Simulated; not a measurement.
# Co10Tb2, PBE: a self-consistent calculation at fixed positions

Program: an electronic-structure code (development build), plane waves with its own PAW datasets. The cell matches entry 1524504 of the Crystallography Open Database, at 1.034 times its volume per atom.

## Input

Lengths are in Å, energies in eV and positions fractional. Keys for the starting density, mixing and convergence are left out.

```yaml
crystal:
  lattice:
    - [5.00184243, 0.0, 0.0]
    - [-2.50092122, 4.33172497, 0.0]
    - [0.0, 0.0, 8.05228889]
  atoms:
    - { symbol: Co, position: [0.3333, 0.6667, 0.0] }
    - { symbol: Co, position: [0.3333, 0.6667, 0.5] }
    - { symbol: Co, position: [0.6666, 0.3333, 0.0] }
    - { symbol: Co, position: [0.6666, 0.3333, 0.5] }
    - { symbol: Co, position: [0.5, 0.0, 0.25] }
    - { symbol: Co, position: [0.5, 0.0, 0.75] }
    - { symbol: Co, position: [0.5, 0.5, 0.25] }
    - { symbol: Co, position: [0.5, 0.5, 0.75] }
    - { symbol: Co, position: [0.0, 0.5, 0.25] }
    - { symbol: Co, position: [0.0, 0.5, 0.75] }
    - { symbol: Tb, position: [0.0, 0.0, 0.0] }
    - { symbol: Tb, position: [0.0, 0.0, 0.5] }
kpoints:
  mp_grid: { grid: [4, 4, 3], shift: [0.0, 0.0, 0.0] }
magnetization:
  spin_polarized: true
scf:
  occupations: { method: fermi_dirac, width: 0.0496 }
hamiltonian:
  pseudopotentials: { kind: paw }
  xc: pbe
basis:
  ecutwfc: 420
```

## Result

- Free energy: -71150.1070 eV per cell, -5929.1756 eV per atom (its zero depends on the PAW datasets)
- Energy extrapolated to zero smearing: -71149.9925 eV per cell
- Valence electrons: 208
- k-points at the start of the run: 14
- Spin: collinear

Electrons near each atom are the smooth valence density's integral over a sphere (radii in Å: Co 1.39, Tb 1.40). The spheres may overlap, only waves up to 11 Å⁻¹ are summed, and the values aren't ionic charges. The spin moments are the program's own, from other spheres that don't overlap.

| Atom | Electrons | Spin moment, μB |
|---|---|---|
| Co 1 | 16.77 | 1.58 |
| Co 2 | 16.77 | 1.58 |
| Co 3 | 16.77 | 1.58 |
| Co 4 | 16.77 | 1.58 |
| Co 5 | 16.84 | 1.62 |
| Co 6 | 16.84 | 1.62 |
| Co 7 | 16.84 | 1.62 |
| Co 8 | 16.84 | 1.62 |
| Co 9 | 16.84 | 1.62 |
| Co 10 | 16.84 | 1.62 |
| Tb 11 | 16.74 | 5.75 |
| Tb 12 | 16.74 | 5.75 |

Long-wave Fourier components of the smooth valence density, as its integral over the cell times exp(-iG·r), in electrons:

| h k l | d, Å | Re | Im |
|---|---|---|---|
| 0 1 0 | 4.332 | -29.3 | 0.00 |
| 1 0 0 | 4.332 | -29.3 | -0.01 |
| 1 -1 0 | 4.332 | -29.3 | -0.01 |
| 0 0 2 | 4.026 | -0.49 | 0.00 |
| 0 1 2 | 2.949 | 22.7 | 0.00 |
| 0 1 -2 | 2.949 | 22.7 | 0.00 |
| 1 0 2 | 2.949 | 22.7 | -0.01 |
| 1 0 -2 | 2.949 | 22.7 | -0.01 |
| 1 -1 2 | 2.949 | 22.7 | -0.01 |
| 1 -1 -2 | 2.949 | 22.7 | -0.01 |
| 1 1 0 | 2.501 | 42.1 | 0.01 |
| 1 -2 0 | 2.501 | 42.1 | 0.01 |
| 2 -1 0 | 2.501 | 42.1 | 0.03 |
| 0 2 0 | 2.166 | 57.3 | 0.00 |

This state isn't known to be the ground state. An open f shell has many self-consistent states, and a run often ends in a higher one.
